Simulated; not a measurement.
# Zn2W2O8, PBE: a self-consistent calculation at fixed positions

Program: an electronic-structure code (development build), plane waves with its own PAW datasets. The cell is strained, with displaced atoms. It was generated, and needn't be a real material.

## Input

Lengths are in Å, energies in eV and positions fractional. Keys for the starting density, mixing and convergence are left out.

```yaml
crystal:
  lattice:
    - [4.81561738, 0.00193718, -0.01506435]
    - [0.00236121, 5.9015475, -0.04511134]
    - [-0.07162429, -0.03887503, 5.02362062]
  atoms:
    - { symbol: Zn, position: [0.51002745, 0.69249003, 0.23123351] }
    - { symbol: Zn, position: [0.50354246, 0.30454497, 0.77488627] }
    - { symbol: W, position: [0.00616533, 0.17407718, 0.24846486] }
    - { symbol: W, position: [0.02356291, 0.83446331, 0.75622002] }
    - { symbol: O, position: [0.22532577, 0.36495322, 0.38251588] }
    - { symbol: O, position: [0.75508363, 0.37102087, 0.12778329] }
    - { symbol: O, position: [0.77549579, 0.64630742, 0.6268081] }
    - { symbol: O, position: [0.24401971, 0.65991768, 0.88829057] }
    - { symbol: O, position: [0.19490812, 0.88223809, 0.46583042] }
    - { symbol: O, position: [0.81226378, 0.88460006, 0.00077539] }
    - { symbol: O, position: [0.79392272, 0.09398246, 0.51746232] }
    - { symbol: O, position: [0.21811449, 0.1094572, 0.98074766] }
kpoints:
  mp_grid: { grid: [4, 3, 4], shift: [0.5, 0.0, 0.5] }
magnetization:
  spin_polarized: false
scf:
  occupations: { method: fermi_dirac }
  lower_state_search: "off"
hamiltonian:
  pseudopotentials: { kind: paw }
  xc: pbe
basis:
  ecutwfc: 420
```

## Result

- Free energy: -31944.3237 eV per cell, -2662.0270 eV per atom (its zero depends on the PAW datasets)
- Energy extrapolated to zero smearing: -31944.3237 eV per cell
- Valence electrons: 100
- k-points at the start of the run: 24
- Spin: not polarised

Electrons near each atom are the smooth valence density's integral over a sphere (radii in Å: Zn 1.40, W 1.40, O 0.95). The spheres may overlap, only waves up to 11 Å⁻¹ are summed, and the values aren't ionic charges.

| Atom | Electrons |
|---|---|
| Zn 1 | 10.90 |
| Zn 2 | 10.89 |
| W 3 | 14.69 |
| W 4 | 15.72 |
| O 5 | 5.87 |
| O 6 | 5.78 |
| O 7 | 5.80 |
| O 8 | 6.00 |
| O 9 | 5.93 |
| O 10 | 6.06 |
| O 11 | 5.85 |
| O 12 | 5.94 |

Long-wave Fourier components of the smooth valence density, as its integral over the cell times exp(-iG·r), in electrons:

| h k l | d, Å | Re | Im |
|---|---|---|---|
| 0 1 0 | 5.901 | 6.96 | 1.47 |
| 0 0 1 | 5.023 | 3.44 | -0.13 |
| 1 0 0 | 4.815 | 9.01 | -1.13 |
| 0 1 -1 | 3.854 | 7.15 | -1.32 |
| 0 1 1 | 3.796 | -8.44 | 1.71 |
| 1 1 0 | 3.732 | 18.4 | -0.48 |
| 1 -1 0 | 3.730 | 17.6 | -2.34 |
| 1 0 -1 | 3.506 | -3.33 | -0.48 |
| 1 0 1 | 3.446 | -2.72 | -0.61 |
| 1 1 -1 | 3.029 | 29.6 | -1.73 |
| 1 -1 -1 | 3.000 | -26.2 | -1.34 |
| 1 -1 1 | 2.989 | 30.2 | -3.05 |
| 1 1 1 | 2.963 | -27.8 | 0.44 |
| 0 2 0 | 2.950 | -20.6 | 1.09 |

This state isn't known to be the ground state.
